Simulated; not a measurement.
# Lu5Zn5NiNaH3, PBE: a self-consistent calculation at fixed positions

Program: an electronic-structure code (development build), plane waves with its own PAW datasets. The cell is a stack of two films. It was generated, and needn't be a real material.

## Input

Lengths are in Å, energies in eV and positions fractional. Keys for the starting density, mixing and convergence are left out.

```yaml
crystal:
  lattice:
    - [3.394405, 0.031345, -0.004993]
    - [0.031345, 3.255721, 0.024192]
    - [-0.031162, 0.150977, 21.228318]
  atoms:
    - { symbol: Lu, position: [0.6059, 0.755519, 0.118461] }
    - { symbol: Lu, position: [0.580952, 0.729799, 0.288112] }
    - { symbol: Lu, position: [0.562749, 0.752879, 0.450806] }
    - { symbol: Lu, position: [0.573003, 0.719837, 0.617989] }
    - { symbol: Lu, position: [0.603718, 0.7453, 0.782423] }
    - { symbol: Zn, position: [0.08329, 0.220147, 0.044536] }
    - { symbol: Zn, position: [0.106761, 0.219439, 0.206266] }
    - { symbol: Zn, position: [0.085316, 0.229063, 0.369143] }
    - { symbol: Zn, position: [0.08084, 0.245431, 0.533162] }
    - { symbol: Zn, position: [0.093696, 0.245007, 0.700572] }
    - { symbol: Ni, position: [0.593128, 0.841859, 0.958971] }
    - { symbol: Na, position: [0.080432, 0.334102, 0.880901] }
    - { symbol: H, position: [0.094614, 0.827727, 0.956839] }
    - { symbol: H, position: [0.578133, 0.343659, 0.960199] }
    - { symbol: H, position: [0.608125, 0.842689, 0.881197] }
kpoints:
  mp_grid: { grid: [5, 6, 1], shift: [0.0, 0.5, 0.0] }
magnetization:
  spin_polarized: false
scf:
  occupations: { method: fermi_dirac }
  lower_state_search: "off"
hamiltonian:
  pseudopotentials: { kind: paw }
  xc: pbe
basis:
  ecutwfc: 420
```

## Result

- Free energy: -97632.8502 eV per cell, -6508.8567 eV per atom (its zero depends on the PAW datasets)
- Energy extrapolated to zero smearing: -97632.7003 eV per cell
- Valence electrons: 215
- k-points at the start of the run: 15
- Spin: not polarised

Electrons near each atom are the smooth valence density's integral over a sphere (radii in Å: Lu 1.40, Zn 1.40, Ni 1.38, Na 1.40, H 0.66). The spheres may overlap, only waves up to 11 Å⁻¹ are summed, and the values aren't ionic charges.

| Atom | Electrons |
|---|---|
| Lu 1 | 22.98 |
| Lu 2 | 22.94 |
| Lu 3 | 22.95 |
| Lu 4 | 22.93 |
| Lu 5 | 22.96 |
| Zn 6 | 11.27 |
| Zn 7 | 11.37 |
| Zn 8 | 11.44 |
| Zn 9 | 11.40 |
| Zn 10 | 11.42 |
| Ni 11 | 17.97 |
| Na 12 | 8.53 |
| H 13 | 0.67 |
| H 14 | 0.69 |
| H 15 | 0.70 |

Long-wave Fourier components of the smooth valence density, as its integral over the cell times exp(-iG·r), in electrons:

| h k l | d, Å | Re | Im |
|---|---|---|---|
| 0 0 1 | 21.227 | -6.74 | -5.24 |
| 0 0 2 | 10.613 | -1.84 | -6.23 |
| 0 0 3 | 7.075 | 3.55 | -7.16 |
| 0 0 4 | 5.307 | 1.70 | -2.96 |
| 0 0 5 | 4.245 | -2.11 | 0.35 |
| 0 0 6 | 3.538 | -17.9 | 54.1 |
| 1 0 0 | 3.394 | -46.9 | 27.4 |
| 1 0 -1 | 3.353 | 7.21 | 4.38 |
| 1 0 1 | 3.350 | 2.79 | 4.36 |
| 0 1 0 | 3.255 | 4.43 | 52.0 |
| 1 0 -2 | 3.236 | 1.68 | -2.37 |
| 1 0 2 | 3.230 | 2.47 | -2.83 |
| 0 1 1 | 3.224 | 8.28 | -7.09 |
| 0 1 -1 | 3.210 | 9.96 | 0.59 |

This state isn't known to be the ground state.
